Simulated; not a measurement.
# PbF6Ni, a composed functional: a self-consistent calculation at fixed positions

Program: an electronic-structure code (development build), plane waves with its own PAW datasets. The cell is a crystal's, with a point defect. It was generated, and needn't be a real material.

## Input

Lengths are in Å, energies in eV and positions fractional. Keys for the starting density, mixing and convergence are left out.

```yaml
crystal:
  lattice:
    - [2.506053, 4.398077, -0.047807]
    - [-2.579382, 4.440414, -0.00659]
    - [-0.012475, -2.974291, 4.599181]
  atoms:
    - { symbol: Pb, position: [0.500475, 0.48633, 0.495261] }
    - { symbol: F, position: [0.002433, 0.01006, 0.012115] }
    - { symbol: F, position: [0.232784, 0.631314, 0.764357] }
    - { symbol: F, position: [0.9159, 0.228849, 0.760011] }
    - { symbol: F, position: [0.620436, 0.896263, 0.761108] }
    - { symbol: F, position: [0.747193, 0.387981, 0.24244] }
    - { symbol: Ni, position: [0.105376, 0.763478, 0.241281] }
    - { symbol: F, position: [0.367465, 0.104783, 0.226129] }
kpoints:
  mp_grid: { grid: [4, 4, 4], shift: [0.0, 0.0, 0.0] }
magnetization:
  spin_polarized: false
scf:
  occupations: { method: tetrahedron }
  lower_state_search: "off"
hamiltonian:
  pseudopotentials: { kind: paw }
  xc: { exchange: r2scan, correlation: pbe }
basis:
  ecutwfc: 500
```

## Result

- Free energy: -22608.6612 eV per cell, -2826.0827 eV per atom (its zero depends on the PAW datasets)
- Valence electrons: 74
- k-points at the start of the run: 36
- Spin: not polarised

Electrons near each atom are the smooth valence density's integral over a sphere (radii in Å: Pb 1.40, F 0.96, Ni 1.38). The spheres may overlap, only waves up to 11 Å⁻¹ are summed, and the values aren't ionic charges.

| Atom | Electrons |
|---|---|
| Pb 1 | 12.57 |
| F 2 | 6.58 |
| F 3 | 6.67 |
| F 4 | 6.70 |
| F 5 | 6.65 |
| F 6 | 6.71 |
| Ni 7 | 17.53 |
| F 8 | 6.70 |

Long-wave Fourier components of the smooth valence density, as its integral over the cell times exp(-iG·r), in electrons:

| h k l | d, Å | Re | Im |
|---|---|---|---|
| 0 0 1 | 4.580 | -0.43 | -9.85 |
| 0 1 0 | 4.234 | -0.59 | 8.33 |
| 1 1 -1 | 4.222 | -8.48 | 6.61 |
| 1 0 0 | 4.145 | 5.58 | -6.68 |
| 1 0 -1 | 3.725 | 23.4 | 5.10 |
| 0 1 -1 | 3.715 | 10.2 | 0.57 |
| 1 1 0 | 3.695 | 24.3 | 5.87 |
| 1 1 -2 | 2.729 | 2.81 | -5.08 |
| 0 1 1 | 2.727 | 16.9 | 0.46 |
| 1 0 1 | 2.676 | 4.02 | -6.17 |
| 1 2 -1 | 2.568 | -9.79 | -4.09 |
| 1 -1 0 | 2.542 | -6.05 | -6.91 |
| 2 1 -1 | 2.530 | -4.55 | 7.37 |
| 1 0 -2 | 2.349 | -7.40 | 6.16 |

This state isn't known to be the ground state.
